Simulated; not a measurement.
# Re4Se6, r2SCAN: a self-consistent calculation at fixed positions

Program: an electronic-structure code (development build), plane waves with its own PAW datasets. The cell is a known structure type with other elements put in, at an estimated volume. It was generated, and needn't be a real material.

## Input

Lengths are in Å, energies in eV and positions fractional. Keys for the starting density, mixing and convergence are left out.

```yaml
crystal:
  lattice:
    - [3.3577, 4.554418, 0.0]
    - [3.3577, -4.554418, 0.0]
    - [0.0, 0.0, -6.866082]
  atoms:
    - { symbol: Re, position: [0.5732, 0.4268, 0.1629] }
    - { symbol: Re, position: [0.4268, 0.5732, 0.6629] }
    - { symbol: Se, position: [0.0663, 0.3873, 0.0] }
    - { symbol: Se, position: [0.9337, 0.6127, 0.5] }
    - { symbol: Se, position: [0.6127, 0.9337, 0.0] }
    - { symbol: Se, position: [0.3873, 0.0663, 0.5] }
    - { symbol: Se, position: [0.7941, 0.2059, 0.8423] }
    - { symbol: Se, position: [0.2059, 0.7941, 0.3423] }
    - { symbol: Re, position: [0.1057, 0.8943, 0.8855] }
    - { symbol: Re, position: [0.8943, 0.1057, 0.3855] }
kpoints:
  mp_grid: { grid: [4, 4, 3], shift: [0.5, 0.5, 0.0] }
magnetization:
  spin_polarized: false
scf:
  occupations: { method: gaussian, width: 0.0111 }
  lower_state_search: "off"
hamiltonian:
  pseudopotentials: { kind: paw }
  xc: r2scan
basis:
  ecutwfc: 500
```

## Result

- Free energy: -76359.5501 eV per cell, -7635.9550 eV per atom (its zero depends on the PAW datasets)
- Energy extrapolated to zero smearing: -76359.5498 eV per cell
- Valence electrons: 156
- k-points at the start of the run: 12
- Spin: not polarised

Electrons near each atom are the smooth valence density's integral over a sphere (radii in Å: Re 1.40, Se 1.40). The spheres may overlap, only waves up to 11 Å⁻¹ are summed, and the values aren't ionic charges.

| Atom | Electrons |
|---|---|
| Re 1 | 13.14 |
| Re 2 | 13.14 |
| Se 3 | 15.65 |
| Se 4 | 15.65 |
| Se 5 | 15.65 |
| Se 6 | 15.65 |
| Se 7 | 16.41 |
| Se 8 | 16.41 |
| Re 9 | 13.17 |
| Re 10 | 13.17 |

Long-wave Fourier components of the smooth valence density, as its integral over the cell times exp(-iG·r), in electrons:

| h k l | d, Å | Re | Im |
|---|---|---|---|
| 0 1 0 | 5.405 | 9.24 | 0.00 |
| 1 0 0 | 5.405 | 9.24 | 0.00 |
| 1 -1 0 | 4.554 | -26.1 | 0.00 |
| 0 1 1 | 4.247 | 3.53 | -14.8 |
| 0 1 -1 | 4.247 | -3.53 | -14.8 |
| 1 0 1 | 4.247 | -3.53 | 14.8 |
| 1 0 -1 | 4.247 | 3.53 | 14.8 |
| 1 -1 1 | 3.795 | -11.6 | 28.2 |
| 1 -1 -1 | 3.795 | 11.6 | 28.2 |
| 0 0 2 | 3.433 | 31.2 | 23.3 |
| 1 1 0 | 3.358 | 15.4 | 0.00 |
| 0 1 2 | 2.898 | 9.06 | 30.0 |
| 0 1 -2 | 2.898 | 9.06 | -30.0 |
| 1 0 2 | 2.898 | 9.06 | 30.0 |

This state isn't known to be the ground state.
